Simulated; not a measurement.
# Ba2V2P2F2, PBE +U with spin-orbit coupling: a self-consistent calculation at fixed positions

Program: an electronic-structure code (development build), plane waves with its own PAW datasets. The cell is a known structure type with other elements put in, at an estimated volume. It was generated, and needn't be a real material.

## Input

Lengths are in Å, energies in eV and positions fractional. Keys for the starting density, mixing and convergence are left out.

```yaml
crystal:
  lattice:
    - [4.230965, 0.0, 0.0]
    - [0.0, 4.230965, 0.0]
    - [0.0, 0.0, 9.62156]
  atoms:
    - { symbol: Ba, position: [0.25, 0.25, 0.33343] }
    - { symbol: Ba, position: [0.75, 0.75, 0.66657] }
    - { symbol: V, position: [0.25, 0.75, 0.0], spin: 2, spin_axis: [0.0, 0.0, 1.0] }
    - { symbol: V, position: [0.75, 0.25, 0.0], spin: 2, spin_axis: [0.0, 0.0, 1.0] }
    - { symbol: P, position: [0.75, 0.75, 0.1444] }
    - { symbol: P, position: [0.25, 0.25, 0.8556] }
    - { symbol: F, position: [0.25, 0.75, 0.5] }
    - { symbol: F, position: [0.75, 0.25, 0.5] }
kpoints:
  mp_grid: { grid: [4, 4, 2], shift: [0.5, 0.5, 0.5] }
magnetization:
  noncollinear: true
  spin_orbit: true
scf:
  occupations: { method: gaussian, width: 0.0814 }
hamiltonian:
  pseudopotentials: { kind: paw_fr }
  xc: pbe
  hubbard:
    projectors: all-electron-ortho-atomic
    sites: [{ species: V, l: d, u_eff: 2.96 }]
basis:
  ecutwfc: 420
```

## Result

- Free energy: -20866.8922 eV per cell, -2608.3615 eV per atom (its zero depends on the PAW datasets)
- Energy extrapolated to zero smearing: -20866.8917 eV per cell
- Valence electrons: 70
- k-points at the start of the run: 32 (the crystal's symmetry wasn't imposed)
- Spin: spinor wavefunctions
- Total spin moment of the cell: about (0.0, 0.0, 6.0) μB

Electrons near each atom are the smooth valence density's integral over a sphere (radii in Å: Ba 1.40, V 1.40, P 1.39, F 0.96). The spheres may overlap, only waves up to 11 Å⁻¹ are summed, and the values aren't ionic charges. The spin moments are the program's own, under a smooth weight round each atom that overlaps its neighbours', so an atom can show some of a neighbour's spin and they needn't add up to the total.

| Atom | Electrons | Spin moment (x, y, z), μB |
|---|---|---|
| Ba 1 | 7.36 | 0.00, 0.00, 0.01 |
| Ba 2 | 7.36 | 0.00, 0.00, 0.01 |
| V 3 | 12.09 | 0.00, 0.00, 2.44 |
| V 4 | 12.09 | 0.00, 0.00, 2.44 |
| P 5 | 4.62 | 0.00, 0.00, -0.10 |
| P 6 | 4.62 | 0.00, 0.00, -0.10 |
| F 7 | 6.71 | 0.00, 0.00, 0.00 |
| F 8 | 6.71 | 0.00, 0.00, 0.00 |

Eigenvalues of the Hubbard occupation matrices (spin and orbital together):

- V 3 3d: 0.04 0.04 0.08 0.08 0.10 0.51 0.59 0.71 0.84 0.88
- V 4 3d: 0.04 0.04 0.08 0.08 0.10 0.51 0.59 0.71 0.84 0.88

Long-wave Fourier components of the smooth valence density, as its integral over the cell times exp(-iG·r), in electrons:

| h k l | d, Å | Re | Im |
|---|---|---|---|
| 0 0 1 | 9.622 | 7.80 | 0.00 |
| 0 0 2 | 4.811 | 26.3 | 0.00 |
| 0 1 1 | 3.873 | -4.22 | 0.00 |
| 0 1 -1 | 3.873 | 4.22 | 0.00 |
| 1 0 1 | 3.873 | -4.22 | 0.00 |
| 1 0 -1 | 3.873 | 4.22 | 0.00 |
| 0 0 3 | 3.207 | 9.88 | 0.00 |
| 0 1 2 | 3.177 | 10.6 | 0.00 |
| 0 1 -2 | 3.177 | -10.6 | 0.00 |
| 1 0 2 | 3.177 | 10.6 | 0.00 |
| 1 0 -2 | 3.177 | -10.6 | 0.00 |
| 1 1 0 | 2.992 | 17.2 | 0.00 |
| 1 -1 0 | 2.992 | -17.2 | 0.00 |
| 1 1 1 | 2.857 | 6.49 | 0.00 |

This state isn't known to be the ground state.
